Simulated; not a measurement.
# O8V2Yb2, a composed functional: a self-consistent calculation at fixed positions

Program: an electronic-structure code (development build), plane waves with its own PAW datasets. The cell is strained, with displaced atoms. It was generated, and needn't be a real material.

## Input

Lengths are in Å, energies in eV and positions fractional. Keys for the starting density, mixing and convergence are left out.

```yaml
crystal:
  lattice:
    - [-3.44083939, 3.48645503, 2.91949295]
    - [3.62678873, -3.61981363, 3.28031605]
    - [3.35613664, 3.53511088, -3.07019031]
  atoms:
    - { symbol: O, position: [0.53873173, 0.34432656, 0.18543453] }
    - { symbol: O, position: [0.09806665, 0.41091565, 0.30531854] }
    - { symbol: O, position: [0.15275147, 0.34657648, 0.81563998] }
    - { symbol: O, position: [0.09544684, 0.79237385, 0.6798072] }
    - { symbol: O, position: [0.21234057, 0.90162453, 0.32252694] }
    - { symbol: O, position: [0.64835403, 0.46383329, 0.81051371] }
    - { symbol: O, position: [0.59666224, 0.89929638, 0.68632745] }
    - { symbol: O, position: [0.63967578, 0.82264725, 0.18408374] }
    - { symbol: V, position: [0.4978657, 0.4886397, 0.99581512] }
    - { symbol: V, position: [0.2498772, 0.74673081, 0.48828756] }
    - { symbol: Yb, position: [0.99386231, 0.98139893, 0.99746624] }
    - { symbol: Yb, position: [0.75289893, 0.26508497, 0.5142923] }
kpoints:
  mp_grid: { grid: [4, 4, 4], shift: [0.5, 0.0, 0.0] }
magnetization:
  spin_polarized: false
scf:
  occupations: { method: fermi_dirac }
  lower_state_search: "off"
hamiltonian:
  pseudopotentials: { kind: paw }
  xc:
    exchange: { pbe: { weight: 1.0, kappa: 0.712, mu: 0.2349 } }
    correlation: { pbe: { weight: 1.0, beta: 0.0766 } }
basis:
  ecutwfc: 420
```

## Result

- Free energy: -37993.1448 eV per cell, -3166.0954 eV per atom (its zero depends on the PAW datasets)
- Energy extrapolated to zero smearing: -37992.8325 eV per cell
- Valence electrons: 122
- k-points at the start of the run: 32
- Spin: not polarised

Electrons near each atom are the smooth valence density's integral over a sphere (radii in Å: O 0.95, V 1.40, Yb 1.40). The spheres may overlap, only waves up to 11 Å⁻¹ are summed, and the values aren't ionic charges.

| Atom | Electrons |
|---|---|
| O 1 | 5.81 |
| O 2 | 5.79 |
| O 3 | 5.83 |
| O 4 | 5.85 |
| O 5 | 5.89 |
| O 6 | 5.98 |
| O 7 | 5.81 |
| O 8 | 5.77 |
| V 9 | 16.60 |
| V 10 | 16.50 |
| Yb 11 | 21.99 |
| Yb 12 | 22.00 |

Long-wave Fourier components of the smooth valence density, as its integral over the cell times exp(-iG·r), in electrons:

| h k l | d, Å | Re | Im |
|---|---|---|---|
| 1 -1 0 | 5.001 | 0.47 | -3.52 |
| 0 0 1 | 4.891 | -0.05 | 1.60 |
| 0 1 0 | 4.770 | 3.90 | -4.43 |
| 0 1 -1 | 4.740 | 4.87 | 6.53 |
| 1 0 0 | 4.547 | 6.64 | 7.07 |
| 1 0 -1 | 4.497 | 8.55 | -5.81 |
| 1 -1 1 | 3.508 | 58.9 | 0.14 |
| 1 -1 -1 | 3.486 | 58.6 | -0.01 |
| 1 1 -1 | 3.094 | -0.40 | 3.17 |
| 1 -2 0 | 2.893 | 5.19 | -5.14 |
| 1 -2 1 | 2.892 | 0.79 | -0.54 |
| 0 1 1 | 2.806 | 4.86 | 3.04 |
| 0 1 -2 | 2.788 | 4.65 | -0.61 |
| 1 0 1 | 2.764 | -1.09 | -0.88 |

This state isn't known to be the ground state.
